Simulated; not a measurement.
# F6PdZnRb2Cl2, PBE: a self-consistent calculation at fixed positions

Program: an electronic-structure code (development build), plane waves with its own PAW datasets. The cell is a stack of two films. It was generated, and needn't be a real material.

## Input

Lengths are in Å, energies in eV and positions fractional. Keys for the starting density, mixing and convergence are left out.

```yaml
crystal:
  lattice:
    - [4.713005, 0.010471, 0.019819]
    - [2.365568, 4.037217, -0.004153]
    - [0.052678, -0.043159, 12.622579]
  atoms:
    - { symbol: F, position: [0.432719, 0.39531, 0.169112] }
    - { symbol: F, position: [0.148812, 0.971095, 0.159777] }
    - { symbol: F, position: [0.902022, 0.621499, 0.148066] }
    - { symbol: F, position: [0.824745, 0.012828, 0.324467] }
    - { symbol: F, position: [0.160161, 0.396927, 0.341808] }
    - { symbol: F, position: [0.46527, 0.717165, 0.327068] }
    - { symbol: Pd, position: [0.165973, 0.676177, 0.239248] }
    - { symbol: Zn, position: [0.850596, 0.319676, 0.062244] }
    - { symbol: Rb, position: [0.014563, 0.038663, 0.507057] }
    - { symbol: Rb, position: [0.275354, 0.414966, 0.783841] }
    - { symbol: Cl, position: [0.63975, 0.721864, 0.624264] }
    - { symbol: Cl, position: [0.932651, 0.139411, 0.912632] }
kpoints:
  mp_grid: { grid: [5, 5, 2], shift: [0.5, 0.5, 0.0] }
magnetization:
  spin_polarized: false
scf:
  occupations: { method: fermi_dirac, width: 0.0349 }
  lower_state_search: "off"
hamiltonian:
  pseudopotentials: { kind: paw }
  xc: pbe
basis:
  ecutwfc: 420
```

## Result

- Free energy: -23833.5334 eV per cell, -1986.1278 eV per atom (its zero depends on the PAW datasets)
- Energy extrapolated to zero smearing: -23833.5334 eV per cell
- Valence electrons: 104
- k-points at the start of the run: 26
- Spin: not polarised

Electrons near each atom are the smooth valence density's integral over a sphere (radii in Å: F 0.96, Pd 1.40, Zn 1.40, Rb 1.40, Cl 1.28). The spheres may overlap, only waves up to 11 Å⁻¹ are summed, and the values aren't ionic charges.

| Atom | Electrons |
|---|---|
| F 1 | 7.15 |
| F 2 | 6.94 |
| F 3 | 6.82 |
| F 4 | 6.73 |
| F 5 | 6.72 |
| F 6 | 6.67 |
| Pd 7 | 20.55 |
| Zn 8 | 11.72 |
| Rb 9 | 7.50 |
| Rb 10 | 7.47 |
| Cl 11 | 6.23 |
| Cl 12 | 6.38 |

Long-wave Fourier components of the smooth valence density, as its integral over the cell times exp(-iG·r), in electrons:

| h k l | d, Å | Re | Im |
|---|---|---|---|
| 0 0 1 | 12.622 | 7.06 | -40.6 |
| 0 0 2 | 6.311 | -23.5 | -9.02 |
| 0 0 3 | 4.207 | -4.55 | 7.50 |
| 1 1 0 | 4.077 | 17.7 | 4.42 |
| 1 0 0 | 4.061 | 21.6 | -9.22 |
| 0 1 0 | 4.032 | -10.4 | 3.82 |
| 1 1 1 | 3.884 | 15.7 | -15.5 |
| 1 0 1 | 3.878 | -3.30 | -7.62 |
| 1 1 -1 | 3.875 | -4.67 | 9.17 |
| 1 0 -1 | 3.854 | 18.6 | 15.2 |
| 0 1 -1 | 3.848 | -21.1 | -18.3 |
| 0 1 1 | 3.833 | 4.23 | -5.52 |
| 1 0 2 | 3.432 | 10.8 | 20.2 |
| 1 1 2 | 3.430 | -5.87 | -24.6 |

This state isn't known to be the ground state.
